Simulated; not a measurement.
# Cl2N2Ti2, PBE: a self-consistent calculation at fixed positions

Program: an electronic-structure code (development build), plane waves with its own PAW datasets. The cell is strained, with displaced atoms. It was generated, and needn't be a real material.

## Input

Lengths are in Å, energies in eV and positions fractional. Keys for the starting density, mixing and convergence are left out.

```yaml
crystal:
  lattice:
    - [3.861789, 0.027496, 0.013793]
    - [0.022754, 3.170166, -0.043692]
    - [0.027337, -0.104643, 7.453771]
  atoms:
    - { symbol: Cl, position: [0.978284, 0.982504, 0.322978] }
    - { symbol: Cl, position: [0.486244, 0.518716, 0.676627] }
    - { symbol: "N", position: [0.97956, 0.952682, 0.961872] }
    - { symbol: "N", position: [0.467109, 0.49504, 0.032924] }
    - { symbol: Ti, position: [0.995721, 0.544164, 0.118284] }
    - { symbol: Ti, position: [0.508088, 0.997758, 0.897505] }
kpoints:
  mp_grid: { grid: [5, 6, 3], shift: [0.5, 0.0, 0.5] }
magnetization:
  spin_polarized: false
scf:
  occupations: { method: fermi_dirac }
  lower_state_search: "off"
hamiltonian:
  pseudopotentials: { kind: paw }
  xc: pbe
basis:
  ecutwfc: 420
```

## Result

- Free energy: -7933.4526 eV per cell, -1322.2421 eV per atom (its zero depends on the PAW datasets)
- Energy extrapolated to zero smearing: -7933.4526 eV per cell
- Valence electrons: 48
- k-points at the start of the run: 46
- Spin: not polarised

Electrons near each atom are the smooth valence density's integral over a sphere (radii in Å: Cl 1.28, N 1.02, Ti 1.40). The spheres may overlap, only waves up to 11 Å⁻¹ are summed, and the values aren't ionic charges.

| Atom | Electrons |
|---|---|
| Cl 1 | 6.48 |
| Cl 2 | 6.38 |
| N 3 | 5.15 |
| N 4 | 5.15 |
| Ti 5 | 12.36 |
| Ti 6 | 12.26 |

Long-wave Fourier components of the smooth valence density, as its integral over the cell times exp(-iG·r), in electrons:

| h k l | d, Å | Re | Im |
|---|---|---|---|
| 0 0 1 | 7.452 | 20.3 | -0.64 |
| 1 0 0 | 3.861 | 0.04 | 0.59 |
| 0 0 2 | 3.726 | 4.87 | -0.15 |
| 1 0 1 | 3.439 | 0.00 | -15.8 |
| 1 0 -1 | 3.418 | -0.89 | 15.9 |
| 0 1 0 | 3.169 | 0.09 | 4.07 |
| 0 1 -1 | 2.946 | -0.51 | -2.15 |
| 0 1 1 | 2.887 | 1.46 | 6.25 |
| 1 0 2 | 2.691 | -2.50 | -5.89 |
| 1 0 -2 | 2.671 | -0.26 | 5.48 |
| 0 0 3 | 2.484 | 3.62 | 1.13 |
| 1 1 0 | 2.467 | -1.63 | 4.23 |
| 0 1 -2 | 2.448 | -0.18 | -17.4 |
| 1 -1 0 | 2.433 | -1.30 | -0.88 |

This state isn't known to be the ground state.
